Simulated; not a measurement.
# In3U, PBE: a self-consistent calculation at fixed positions

Program: an electronic-structure code (development build), plane waves with its own PAW datasets. The cell matches entry 1538102 of the Crystallography Open Database, at 1.050 times its volume per atom.

## Input

Lengths are in Å, energies in eV and positions fractional. Keys for the starting density, mixing and convergence are left out.

```yaml
crystal:
  lattice:
    - [4.669683, 0.0, 0.0]
    - [0.0, 4.669683, 0.0]
    - [0.0, 0.0, 4.669683]
  atoms:
    - { symbol: In, position: [0.0, 0.5, 0.5] }
    - { symbol: In, position: [0.5, 0.0, 0.5] }
    - { symbol: In, position: [0.5, 0.5, 0.0] }
    - { symbol: U, position: [0.0, 0.0, 0.0] }
kpoints:
  mp_grid: { grid: [4, 4, 4], shift: [0.5, 0.5, 0.5] }
magnetization:
  spin_polarized: false
scf:
  occupations: { method: fermi_dirac }
  lower_state_search: "off"
hamiltonian:
  pseudopotentials: { kind: paw }
  xc: pbe
basis:
  ecutwfc: 420
```

## Result

- Free energy: -30883.8313 eV per cell, -7720.9578 eV per atom (its zero depends on the PAW datasets)
- Energy extrapolated to zero smearing: -30883.6539 eV per cell
- Valence electrons: 53
- k-points at the start of the run: 4
- Spin: not polarised

Electrons near each atom are the smooth valence density's integral over a sphere (radii in Å: In 1.40, U 1.40). The spheres may overlap, only waves up to 11 Å⁻¹ are summed, and the values aren't ionic charges.

| Atom | Electrons |
|---|---|
| In 1 | 11.49 |
| In 2 | 11.49 |
| In 3 | 11.49 |
| U 4 | 10.82 |

Long-wave Fourier components of the smooth valence density, as the integral over the cell of the density times exp(-iG·r), in electrons:

| h k l | d, Å | Re | Im |
|---|---|---|---|
| 0 0 1 | 4.670 | -0.89 | 0.00 |
| 0 1 0 | 4.670 | -0.89 | 0.00 |
| 1 0 0 | 4.670 | -0.89 | 0.00 |
| 0 1 1 | 3.302 | -2.00 | 0.00 |
| 0 1 -1 | 3.302 | -2.00 | 0.00 |
| 1 0 1 | 3.302 | -2.00 | 0.00 |
| 1 0 -1 | 3.302 | -2.00 | 0.00 |
| 1 1 0 | 3.302 | -2.00 | 0.00 |
| 1 -1 0 | 3.302 | -2.00 | 0.00 |
| 1 1 1 | 2.696 | 24.9 | 0.00 |
| 1 1 -1 | 2.696 | 24.9 | 0.00 |
| 1 -1 1 | 2.696 | 24.9 | 0.00 |
| 1 -1 -1 | 2.696 | 24.9 | 0.00 |
| 0 0 2 | 2.335 | 20.7 | 0.00 |

This state isn't known to be the ground state.
